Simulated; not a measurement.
# Sn2Sb2Na2, a composed functional: a self-consistent calculation at fixed positions

Program: an electronic-structure code (development build), plane waves with its own PAW datasets. The cell is a known structure type with other elements put in, then strained and with its atoms displaced. It was generated, and needn't be a real material.

## Input

Lengths are in Å, energies in eV and positions fractional. Keys for the starting density, mixing and convergence are left out.

```yaml
crystal:
  lattice:
    - [2.281773, 3.777233, -0.110679]
    - [-2.197321, 3.728475, -0.046463]
    - [-0.188187, -0.265873, 11.945507]
  atoms:
    - { symbol: Sn, position: [0.04256, 0.994952, 0.347775] }
    - { symbol: Sn, position: [0.950061, 0.975886, 0.853081] }
    - { symbol: Sb, position: [0.297514, 0.415703, 0.468359] }
    - { symbol: Sb, position: [0.631724, 0.746083, 0.972103] }
    - { symbol: Na, position: [0.701904, 0.641842, 0.635772] }
    - { symbol: Na, position: [0.346752, 0.343996, 0.151763] }
kpoints:
  mp_grid: { grid: [5, 5, 2], shift: [0.0, 0.0, 0.0] }
magnetization:
  spin_polarized: false
scf:
  occupations: { method: methfessel_paxton, width: 0.2924 }
  lower_state_search: "off"
hamiltonian:
  pseudopotentials: { kind: paw }
  xc: { exchange: r2scan, correlation: pbe }
basis:
  ecutwfc: 500
```

## Result

- Free energy: -28051.9177 eV per cell, -4675.3196 eV per atom (its zero depends on the PAW datasets)
- Energy extrapolated to zero smearing: -28051.9190 eV per cell
- Valence electrons: 76
- k-points at the start of the run: 26
- Spin: not polarised

Electrons near each atom are the smooth valence density's integral over a sphere (radii in Å: Sn 1.40, Sb 1.40, Na 1.40). The spheres may overlap, only waves up to 11 Å⁻¹ are summed, and the values aren't ionic charges.

| Atom | Electrons |
|---|---|
| Sn 1 | 12.20 |
| Sn 2 | 12.21 |
| Sb 3 | 13.20 |
| Sb 4 | 13.20 |
| Na 5 | 8.18 |
| Na 6 | 8.16 |

Long-wave Fourier components of the smooth valence density, as the integral over the cell of the density times exp(-iG·r), in electrons:

| h k l | d, Å | Re | Im |
|---|---|---|---|
| 0 0 1 | 11.934 | -0.25 | -1.13 |
| 0 0 2 | 5.967 | 13.0 | 16.4 |
| 0 0 3 | 3.978 | -0.22 | 2.27 |
| 1 0 0 | 3.880 | 2.21 | -0.84 |
| 0 1 0 | 3.809 | 1.42 | 6.50 |
| 1 1 0 | 3.749 | 1.52 | 5.69 |
| 1 0 -1 | 3.743 | 12.9 | 12.0 |
| 1 0 1 | 3.639 | -22.1 | 13.3 |
| 0 1 1 | 3.632 | -3.32 | 10.2 |
| 0 1 -1 | 3.625 | 22.0 | 7.59 |
| 1 1 -1 | 3.622 | -12.0 | -3.00 |
| 1 1 1 | 3.534 | 3.78 | -7.66 |
| 1 0 -2 | 3.326 | -14.4 | -19.3 |
| 1 1 -2 | 3.238 | -9.42 | -17.7 |

This state isn't known to be the ground state.
